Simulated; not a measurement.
# BaTiO3, PBE with spin-orbit coupling: a self-consistent calculation at fixed positions

Program: an electronic-structure code (development build), plane waves with its own PAW datasets. The cell matches entry 9016624 of the Crystallography Open Database, at 0.981 times its volume per atom.

## Input

Lengths are in Å, energies in eV and positions fractional. Keys for the starting density, mixing and convergence are left out.

```yaml
crystal:
  lattice:
    - [3.97877352, 0.0, 0.0]
    - [0.01138723, 3.97875365, 0.0]
    - [0.01138723, 0.01135742, 3.97874371]
  atoms:
    - { symbol: Ba, position: [0.0, 0.0, 0.0] }
    - { symbol: Ti, position: [0.4893, 0.4893, 0.4893], spin: 1, spin_axis: [0.00286, 0.00285, 0.99999] }
    - { symbol: O, position: [0.5113, 0.5113, 0.02] }
    - { symbol: O, position: [0.02, 0.5113, 0.5113] }
    - { symbol: O, position: [0.5113, 0.02, 0.5113] }
kpoints:
  mp_grid: { grid: [5, 5, 5], shift: [0.5, 0.5, 0.5] }
magnetization:
  noncollinear: true
  spin_orbit: true
scf:
  occupations: { method: methfessel_paxton, width: 0.1536 }
hamiltonian:
  pseudopotentials: { kind: paw_fr }
  xc: pbe
basis:
  ecutwfc: 420
```

## Result

- Free energy: -10164.3808 eV per cell, -2032.8762 eV per atom (its zero depends on the PAW datasets)
- Energy extrapolated to zero smearing: -10164.3808 eV per cell
- Valence electrons: 40
- k-points at the start of the run: 125
- Spin: spinor wavefunctions, with every site's spin moment under 0.01 μB

Electrons near each atom are the smooth valence density's integral over a sphere (radii in Å: Ba 1.40, Ti 1.40, O 0.95). The spheres may overlap, only waves up to 11 Å⁻¹ are summed, and the values aren't ionic charges.

| Atom | Electrons |
|---|---|
| Ba 1 | 7.46 |
| Ti 2 | 12.02 |
| O 3 | 5.73 |
| O 4 | 5.73 |
| O 5 | 5.73 |

Long-wave Fourier components of the smooth valence density, as its integral over the cell times exp(-iG·r), in electrons:

| h k l | d, Å | Re | Im |
|---|---|---|---|
| 0 0 1 | 3.979 | -8.53 | -0.52 |
| 1 0 0 | 3.979 | -8.53 | -0.52 |
| 0 1 0 | 3.979 | -8.53 | -0.52 |
| 1 0 1 | 2.817 | 5.59 | 2.04 |
| 0 1 1 | 2.817 | 5.59 | 2.04 |
| 1 1 0 | 2.817 | 5.59 | 2.04 |
| 1 0 -1 | 2.809 | 5.51 | 0.00 |
| 1 -1 0 | 2.809 | 5.51 | 0.00 |
| 0 1 -1 | 2.809 | 5.51 | 0.00 |
| 1 1 1 | 2.304 | 6.72 | -4.07 |
| 1 -1 -1 | 2.295 | 6.91 | 1.36 |
| 1 1 -1 | 2.295 | 6.91 | -1.36 |
| 1 -1 1 | 2.295 | 6.91 | -1.36 |
| 0 0 2 | 1.989 | 14.5 | -1.00 |

This state isn't known to be the ground state.
